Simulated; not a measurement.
# Cu2C4N4S4O, PBE: a self-consistent calculation at fixed positions

Program: an electronic-structure code (development build), plane waves with its own PAW datasets. The cell is a crystal's, with a point defect. It was generated, and needn't be a real material.

## Input

Lengths are in Å, energies in eV and positions fractional. Keys for the starting density, mixing and convergence are left out.

```yaml
crystal:
  lattice:
    - [7.755874, 0.03753, -0.075322]
    - [1.669253, 5.372802, -0.007372]
    - [0.464325, 1.155276, 6.035062]
  atoms:
    - { symbol: Cu, position: [0.992622, 0.99444, 0.994634] }
    - { symbol: Cu, position: [0.497723, 0.016703, 0.978369] }
    - { symbol: C, position: [0.108091, 0.537774, 0.762509] }
    - { symbol: C, position: [0.609174, 0.531746, 0.786693] }
    - { symbol: C, position: [0.398238, 0.495189, 0.215402] }
    - { symbol: C, position: [0.886616, 0.475548, 0.215164] }
    - { symbol: "N", position: [0.427342, 0.269175, 0.176111] }
    - { symbol: "N", position: [0.920155, 0.267233, 0.156517] }
    - { symbol: "N", position: [0.082439, 0.709333, 0.835581] }
    - { symbol: "N", position: [0.57861, 0.739462, 0.837565] }
    - { symbol: S, position: [0.146158, 0.217064, 0.719694] }
    - { symbol: S, position: [0.666385, 0.237281, 0.712747] }
    - { symbol: S, position: [0.328048, 0.790925, 0.28893] }
    - { symbol: S, position: [0.830771, 0.778438, 0.278778] }
    - { symbol: O, position: [0.959597, 0.98232, 0.526992] }
kpoints:
  mp_grid: { grid: [3, 4, 3], shift: [0.5, 0.0, 0.0] }
magnetization:
  spin_polarized: false
scf:
  occupations: { method: fermi_dirac }
  lower_state_search: "off"
hamiltonian:
  pseudopotentials: { kind: paw }
  xc: pbe
basis:
  ecutwfc: 420
```

## Result

- Free energy: -19953.7358 eV per cell, -1330.2491 eV per atom (its zero depends on the PAW datasets)
- Energy extrapolated to zero smearing: -19953.5662 eV per cell
- Valence electrons: 104
- k-points at the start of the run: 19
- Spin: not polarised

Electrons near each atom are the smooth valence density's integral over a sphere (radii in Å: Cu 1.40, C 1.06, N 1.02, S 1.32, O 0.95). The spheres may overlap, only waves up to 11 Å⁻¹ are summed, and the values aren't ionic charges.

| Atom | Electrons |
|---|---|
| Cu 1 | 18.73 |
| Cu 2 | 18.72 |
| C 3 | 4.89 |
| C 4 | 4.53 |
| C 5 | 4.27 |
| C 6 | 4.43 |
| N 7 | 5.04 |
| N 8 | 5.14 |
| N 9 | 5.47 |
| N 10 | 5.25 |
| S 11 | 5.32 |
| S 12 | 5.43 |
| S 13 | 5.40 |
| S 14 | 5.37 |
| O 15 | 5.24 |

Long-wave Fourier components of the smooth valence density, as its integral over the cell times exp(-iG·r), in electrons:

| h k l | d, Å | Re | Im |
|---|---|---|---|
| 1 0 0 | 7.396 | 5.82 | 2.63 |
| 0 0 1 | 6.037 | 37.0 | 3.87 |
| 0 1 0 | 5.268 | 27.7 | -0.03 |
| 1 1 0 | 5.051 | 5.72 | 3.73 |
| 1 0 1 | 4.693 | -5.07 | -0.10 |
| 1 0 -1 | 4.661 | -4.69 | -0.17 |
| 0 1 1 | 4.403 | 23.3 | 1.30 |
| 1 1 1 | 4.286 | -5.13 | -0.55 |
| 1 -1 0 | 3.795 | 4.03 | -0.85 |
| 2 0 0 | 3.698 | 40.1 | 3.42 |
| 0 1 -1 | 3.643 | 24.2 | -4.13 |
| 1 1 -1 | 3.562 | -3.98 | 1.62 |
| 2 1 0 | 3.559 | 33.1 | 2.97 |
| 1 -1 -1 | 3.424 | -3.65 | -0.52 |

This state isn't known to be the ground state.
